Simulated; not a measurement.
# Hf2Co, r2SCAN0: a self-consistent calculation at fixed positions

Program: an electronic-structure code (development build), plane waves with its own PAW datasets. The cell is a known structure type with other elements put in, then strained and with its atoms displaced. It was generated, and needn't be a real material.

## Input

Lengths are in Å, energies in eV and positions fractional. Keys for the starting density, mixing and convergence are left out.

```yaml
crystal:
  lattice:
    - [0.015432, 3.169614, -0.004902]
    - [3.147693, 0.015432, -0.038674]
    - [1.649486, 1.601133, -5.687358]
  atoms:
    - { symbol: Hf, position: [0.387261, 0.355866, 0.313261] }
    - { symbol: Hf, position: [0.660944, 0.684745, 0.661012] }
    - { symbol: Co, position: [0.011459, 0.045165, 0.97893], spin: 3.0 }
kpoints:
  mp_grid: { grid: [4, 4, 2], shift: [0, 0, 0] }
magnetization:
  spin_polarized: true
scf:
  occupations: { method: fermi_dirac }
hamiltonian:
  pseudopotentials: { kind: paw }
  xc: r2scan0
basis:
  ecutwfc: 500
```

## Result

The hybrid ran on the mesh above. Its free energy and density were then corrected to a 6×6×3 mesh, by adding the change that an r2SCAN run showed between the two meshes.

- Free energy: -36586.7348 eV per cell, -12195.5783 eV per atom (its zero depends on the PAW datasets)
- Valence electrons: 69
- k-points at the start of the run: 20
- Spin: collinear
- Total spin moment of the cell: about 1.4 μB

Electrons near each atom are the smooth valence density's integral over a sphere (radii in Å: Hf 1.40, Co 1.39). The spheres may overlap, only waves up to 11 Å⁻¹ are summed, and the values aren't ionic charges. The spin moments are the program's own, from other spheres that don't overlap.

| Atom | Electrons | Spin moment, μB |
|---|---|---|
| Hf 1 | 24.01 | -0.06 |
| Hf 2 | 24.02 | -0.08 |
| Co 3 | 16.47 | 1.93 |

Long-wave Fourier components of the smooth valence density, as its integral over the cell times exp(-iG·r), in electrons:

| h k l | d, Å | Re | Im |
|---|---|---|---|
| 0 0 1 | 5.664 | -5.65 | 0.35 |
| 1 0 1 | 3.055 | -0.32 | 1.69 |
| 0 1 1 | 3.051 | -5.88 | -1.07 |
| 1 0 0 | 3.050 | -9.93 | 2.55 |
| 0 1 0 | 3.013 | -5.53 | -1.28 |
| 0 0 2 | 2.832 | -7.05 | 0.13 |
| 0 1 2 | 2.447 | 40.7 | 0.79 |
| 1 0 2 | 2.431 | 40.2 | 2.43 |
| 1 0 -1 | 2.424 | 38.7 | -8.85 |
| 0 1 -1 | 2.389 | 38.4 | -10.4 |
| 1 1 1 | 2.244 | 36.8 | -7.65 |
| 1 -1 0 | 2.222 | 36.9 | 1.56 |
| 1 1 2 | 2.100 | -5.08 | 0.87 |
| 1 -1 -1 | 2.079 | 2.34 | 1.57 |

This state isn't known to be the ground state.
